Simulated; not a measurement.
# Cu4S2O9, a composed functional: a self-consistent calculation at fixed positions

Program: an electronic-structure code (development build), plane waves with its own PAW datasets. The cell is a crystal's, with a point defect. It was generated, and needn't be a real material.

## Input

Lengths are in Å, energies in eV and positions fractional. Keys for the starting density, mixing and convergence are left out.

```yaml
crystal:
  lattice:
    - [4.701649, 3.155962, -0.003429]
    - [4.703898, -3.159297, -0.003107]
    - [-0.595225, -3.157088, -6.492435]
  atoms:
    - { symbol: Cu, position: [0.520786, 0.994567, 0.023146] }
    - { symbol: Cu, position: [0.028202, 0.46047, 0.010532] }
    - { symbol: Cu, position: [0.849717, 0.077919, 0.77947] }
    - { symbol: Cu, position: [0.122247, 0.94198, 0.211491] }
    - { symbol: S, position: [0.282248, 0.602517, 0.696938] }
    - { symbol: S, position: [0.70055, 0.427004, 0.306025] }
    - { symbol: O, position: [0.482445, 0.704556, 0.782552] }
    - { symbol: O, position: [0.539554, 0.302176, 0.210619] }
    - { symbol: O, position: [0.851452, 0.284304, 0.561634] }
    - { symbol: O, position: [0.151943, 0.717946, 0.454248] }
    - { symbol: O, position: [0.12077, 0.194052, 0.960819] }
    - { symbol: O, position: [0.87415, 0.856869, 0.022194] }
    - { symbol: O, position: [0.428064, 0.301224, 0.756186] }
    - { symbol: O, position: [0.58574, 0.68303, 0.272184] }
    - { symbol: O, position: [0.041293, 0.697237, 0.73388] }
kpoints:
  mp_grid: { grid: [4, 4, 3], shift: [0.0, 0.0, 0.0] }
magnetization:
  spin_polarized: false
scf:
  occupations: { method: tetrahedron }
  lower_state_search: "off"
hamiltonian:
  pseudopotentials: { kind: paw }
  xc: { exchange: slater, correlation: lyp }
total_charge: -2
basis:
  ecutwfc: 420
```

## Result

- Free energy: -32709.6869 eV per cell, -2180.6458 eV per atom (its zero depends on the PAW datasets)
- Valence electrons: 144
- k-points at the start of the run: 26
- Spin: not polarised

Electrons near each atom are the smooth valence density's integral over a sphere (radii in Å: Cu 1.40, S 1.32, O 0.95). The spheres may overlap, only waves up to 11 Å⁻¹ are summed, and the values aren't ionic charges.

| Atom | Electrons |
|---|---|
| Cu 1 | 19.01 |
| Cu 2 | 19.79 |
| Cu 3 | 19.30 |
| Cu 4 | 18.95 |
| S 5 | 10.17 |
| S 6 | 9.53 |
| O 7 | 5.88 |
| O 8 | 5.93 |
| O 9 | 5.77 |
| O 10 | 5.84 |
| O 11 | 5.90 |
| O 12 | 5.70 |
| O 13 | 5.92 |
| O 14 | 6.23 |
| O 15 | 6.06 |

Long-wave Fourier components of the smooth valence density, as its integral over the cell times exp(-iG·r), in electrons:

| h k l | d, Å | Re | Im |
|---|---|---|---|
| 0 0 1 | 6.493 | 41.3 | 3.30 |
| 0 1 0 | 4.946 | 18.4 | -0.87 |
| 1 0 -1 | 4.943 | 15.0 | -5.85 |
| 0 1 1 | 4.774 | 25.7 | -9.06 |
| 1 0 0 | 4.772 | 19.3 | 0.98 |
| 1 1 0 | 4.683 | 10.4 | 5.93 |
| 1 1 -1 | 3.973 | -15.8 | -0.77 |
| 1 1 1 | 3.645 | -52.4 | 3.16 |
| 0 1 -1 | 3.423 | 4.52 | -2.99 |
| 1 0 -2 | 3.422 | 11.4 | -1.07 |
| 0 1 2 | 3.256 | -11.3 | -9.90 |
| 1 0 1 | 3.256 | -7.33 | 3.45 |
| 0 0 2 | 3.247 | -8.34 | -7.23 |
| 1 -1 -1 | 3.158 | 23.0 | 13.6 |

This state isn't known to be the ground state.
